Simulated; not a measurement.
# Li2S2O6F2, PBEsol: a self-consistent calculation at fixed positions

Program: an electronic-structure code (development build), plane waves with its own PAW datasets. The cell is strained, with displaced atoms. It was generated, and needn't be a real material.

## Input

Lengths are in Å, energies in eV and positions fractional. Keys for the starting density, mixing and convergence are left out.

```yaml
crystal:
  lattice:
    - [4.286131, 3.737893, -0.174026]
    - [4.440509, -3.910909, 0.172689]
    - [0.00078, 0.226593, -4.969122]
  atoms:
    - { symbol: Li, position: [0.186717, 0.8174, 0.99294] }
    - { symbol: Li, position: [0.801913, 0.179657, 0.059129] }
    - { symbol: S, position: [0.304825, 0.295366, 0.717036] }
    - { symbol: S, position: [0.687307, 0.708647, 0.271529] }
    - { symbol: O, position: [0.530812, 0.219632, 0.785535] }
    - { symbol: O, position: [0.798689, 0.469454, 0.223067] }
    - { symbol: O, position: [0.462306, 0.792857, 0.226384] }
    - { symbol: O, position: [0.227181, 0.53553, 0.76825] }
    - { symbol: F, position: [0.27387, 0.297898, 0.443222] }
    - { symbol: F, position: [0.74274, 0.735329, 0.607429] }
    - { symbol: O, position: [0.125819, 0.122625, 0.867082] }
    - { symbol: O, position: [0.872374, 0.868222, 0.156428] }
kpoints:
  mp_grid: { grid: [3, 3, 4], shift: [0.0, 0.5, 0.0] }
magnetization:
  spin_polarized: false
scf:
  occupations: { method: fermi_dirac }
  lower_state_search: "off"
hamiltonian:
  pseudopotentials: { kind: paw }
  xc: pbesol
basis:
  ecutwfc: 420
```

## Result

- Free energy: -7139.7420 eV per cell, -594.9785 eV per atom (its zero depends on the PAW datasets)
- Energy extrapolated to zero smearing: -7139.7420 eV per cell
- Valence electrons: 68
- k-points at the start of the run: 19
- Spin: not polarised

Electrons near each atom are the smooth valence density's integral over a sphere (radii in Å: Li 1.40, S 1.32, O 0.95, F 0.96). The spheres may overlap, only waves up to 11 Å⁻¹ are summed, and the values aren't ionic charges.

| Atom | Electrons |
|---|---|
| Li 1 | 3.55 |
| Li 2 | 3.47 |
| S 3 | 10.86 |
| S 4 | 9.39 |
| O 5 | 6.05 |
| O 6 | 5.89 |
| O 7 | 6.07 |
| O 8 | 5.99 |
| F 9 | 7.01 |
| F 10 | 6.68 |
| O 11 | 5.67 |
| O 12 | 5.78 |

Long-wave Fourier components of the smooth valence density, as its integral over the cell times exp(-iG·r), in electrons:

| h k l | d, Å | Re | Im |
|---|---|---|---|
| 0 1 0 | 5.856 | -3.45 | 0.68 |
| 1 0 0 | 5.628 | -3.08 | -0.28 |
| 0 0 1 | 4.954 | 2.52 | 0.70 |
| 1 1 0 | 4.361 | -13.6 | 2.04 |
| 0 1 -1 | 3.915 | -5.58 | 0.88 |
| 1 0 1 | 3.853 | 19.9 | -0.24 |
| 1 -1 0 | 3.810 | 16.7 | 0.53 |
| 0 1 1 | 3.662 | 19.6 | -0.43 |
| 1 0 -1 | 3.597 | -7.95 | 1.74 |
| 1 1 1 | 3.278 | 0.45 | -3.10 |
| 1 1 -1 | 3.268 | 25.8 | -1.07 |
| 1 -1 1 | 3.162 | -7.09 | 1.21 |
| 0 2 0 | 2.928 | -15.5 | 2.41 |
| 1 -1 -1 | 2.896 | -9.16 | -3.82 |

This state isn't known to be the ground state.
